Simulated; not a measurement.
# Si4Zr2, PBEsol: a self-consistent calculation at fixed positions

Program: an electronic-structure code (development build), plane waves with its own PAW datasets. The cell is a crystal's, with a point defect. It was generated, and needn't be a real material.

## Input

Lengths are in Å, energies in eV and positions fractional. Keys for the starting density, mixing and convergence are left out.

```yaml
crystal:
  lattice:
    - [3.626899, 0.017446, -0.043179]
    - [1.778839, -7.310249, 0.037136]
    - [0.042598, 0.029204, -3.698621]
  atoms:
    - { symbol: Si, position: [0.729587, 0.52424, 0.792911] }
    - { symbol: Zr, position: [0.247919, 0.493549, 0.268356] }
    - { symbol: Zr, position: [0.119894, 0.810052, 0.764074] }
    - { symbol: Si, position: [0.901378, 0.209532, 0.280029] }
    - { symbol: Si, position: [0.393234, 0.129321, 0.769966] }
    - { symbol: Si, position: [0.573882, 0.89578, 0.257015] }
kpoints:
  mp_grid: { grid: [5, 3, 5], shift: [0.0, 0.5, 0.0] }
magnetization:
  spin_polarized: false
scf:
  occupations: { method: fermi_dirac }
  lower_state_search: "off"
hamiltonian:
  pseudopotentials: { kind: paw }
  xc: pbesol
basis:
  ecutwfc: 420
```

## Result

- Free energy: -10744.3801 eV per cell, -1790.7300 eV per atom (its zero depends on the PAW datasets)
- Energy extrapolated to zero smearing: -10744.3314 eV per cell
- Valence electrons: 40
- k-points at the start of the run: 38
- Spin: not polarised

Electrons near each atom are the smooth valence density's integral over a sphere (radii in Å: Si 1.40, Zr 1.40). The spheres may overlap, only waves up to 11 Å⁻¹ are summed, and the values aren't ionic charges.

| Atom | Electrons |
|---|---|
| Si 1 | 3.69 |
| Zr 2 | 10.39 |
| Zr 3 | 10.37 |
| Si 4 | 3.33 |
| Si 5 | 3.42 |
| Si 6 | 3.57 |

Long-wave Fourier components of the smooth valence density, as its integral over the cell times exp(-iG·r), in electrons:

| h k l | d, Å | Re | Im |
|---|---|---|---|
| 0 1 0 | 7.318 | -4.26 | 6.36 |
| 0 0 1 | 3.697 | 0.12 | -0.02 |
| 0 2 0 | 3.659 | 2.45 | 4.25 |
| 1 0 0 | 3.527 | 3.67 | -9.67 |
| 1 1 0 | 3.512 | 4.06 | 7.30 |
| 0 1 -1 | 3.321 | 6.69 | -6.46 |
| 0 1 1 | 3.280 | -5.42 | 7.85 |
| 1 -1 0 | 2.923 | -2.52 | 0.23 |
| 1 2 0 | 2.897 | -1.23 | 0.21 |
| 0 2 -1 | 2.622 | 1.13 | 7.68 |
| 1 0 1 | 2.587 | -0.96 | 3.30 |
| 0 2 1 | 2.581 | -2.34 | -7.27 |
| 1 1 1 | 2.571 | 3.05 | 3.72 |
| 1 1 -1 | 2.523 | -2.38 | -4.50 |

This state isn't known to be the ground state.
